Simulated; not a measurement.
# Cs2Hg2As6, revPBE: a self-consistent calculation at fixed positions

Program: an electronic-structure code (development build), plane waves with its own PAW datasets. The cell is a known structure type with other elements put in, then strained and with its atoms displaced. It was generated, and needn't be a real material.

## Input

Lengths are in Å, energies in eV and positions fractional. Keys for the starting density, mixing and convergence are left out.

```yaml
crystal:
  lattice:
    - [3.501276, 2.183278, 5.785201]
    - [-3.642794, 2.242583, 5.853579]
    - [-0.0194, -4.323423, 5.78169]
  atoms:
    - { symbol: Cs, position: [0.269472, 0.249834, 0.233731] }
    - { symbol: Cs, position: [0.73758, 0.741555, 0.747569] }
    - { symbol: Hg, position: [0.989926, 0.986782, 0.988224] }
    - { symbol: Hg, position: [0.502312, 0.494062, 0.480113] }
    - { symbol: As, position: [0.784577, 0.690417, 0.278921] }
    - { symbol: As, position: [0.279359, 0.785309, 0.68425] }
    - { symbol: As, position: [0.68922, 0.272181, 0.79054] }
    - { symbol: As, position: [0.781413, 0.185967, 0.287772] }
    - { symbol: As, position: [0.182057, 0.288734, 0.783376] }
    - { symbol: As, position: [0.285525, 0.78967, 0.184125] }
kpoints:
  mp_grid: { grid: [3, 3, 3], shift: [0.0, 0.0, 0.5] }
magnetization:
  spin_polarized: false
scf:
  occupations: { method: fermi_dirac, width: 0.0748 }
  lower_state_search: "off"
hamiltonian:
  pseudopotentials: { kind: paw }
  xc: revpbe
basis:
  ecutwfc: 420
```

## Result

- Free energy: -68158.1015 eV per cell, -6815.8101 eV per atom (its zero depends on the PAW datasets)
- Energy extrapolated to zero smearing: -68158.0237 eV per cell
- Valence electrons: 148
- k-points at the start of the run: 14
- Spin: not polarised

Electrons near each atom are the smooth valence density's integral over a sphere (radii in Å: Cs 1.40, Hg 1.40, As 1.40). The spheres may overlap, only waves up to 11 Å⁻¹ are summed, and the values aren't ionic charges.

| Atom | Electrons |
|---|---|
| Cs 1 | 6.75 |
| Cs 2 | 6.75 |
| Hg 3 | 18.87 |
| Hg 4 | 18.86 |
| As 5 | 13.84 |
| As 6 | 13.85 |
| As 7 | 13.87 |
| As 8 | 13.84 |
| As 9 | 13.75 |
| As 10 | 13.86 |

Long-wave Fourier components of the smooth valence density, as its integral over the cell times exp(-iG·r), in electrons:

| h k l | d, Å | Re | Im |
|---|---|---|---|
| 0 0 1 | 6.096 | 1.27 | -0.98 |
| 0 1 0 | 5.975 | 1.12 | 0.71 |
| 1 0 0 | 5.843 | -0.70 | 1.61 |
| 1 1 1 | 5.806 | -0.32 | 1.35 |
| 1 1 0 | 5.256 | 44.4 | -6.87 |
| 0 1 1 | 5.091 | 44.3 | -6.25 |
| 1 0 1 | 5.057 | 44.2 | -5.08 |
| 0 1 -1 | 3.746 | 14.6 | -1.30 |
| 1 0 -1 | 3.693 | 14.2 | -3.23 |
| 1 2 1 | 3.621 | 14.7 | 0.03 |
| 1 1 2 | 3.605 | 14.9 | 1.55 |
| 1 -1 0 | 3.571 | 13.2 | -0.68 |
| 2 1 1 | 3.550 | 15.0 | -0.93 |
| 1 1 -1 | 3.218 | -0.67 | 1.87 |

This state isn't known to be the ground state.
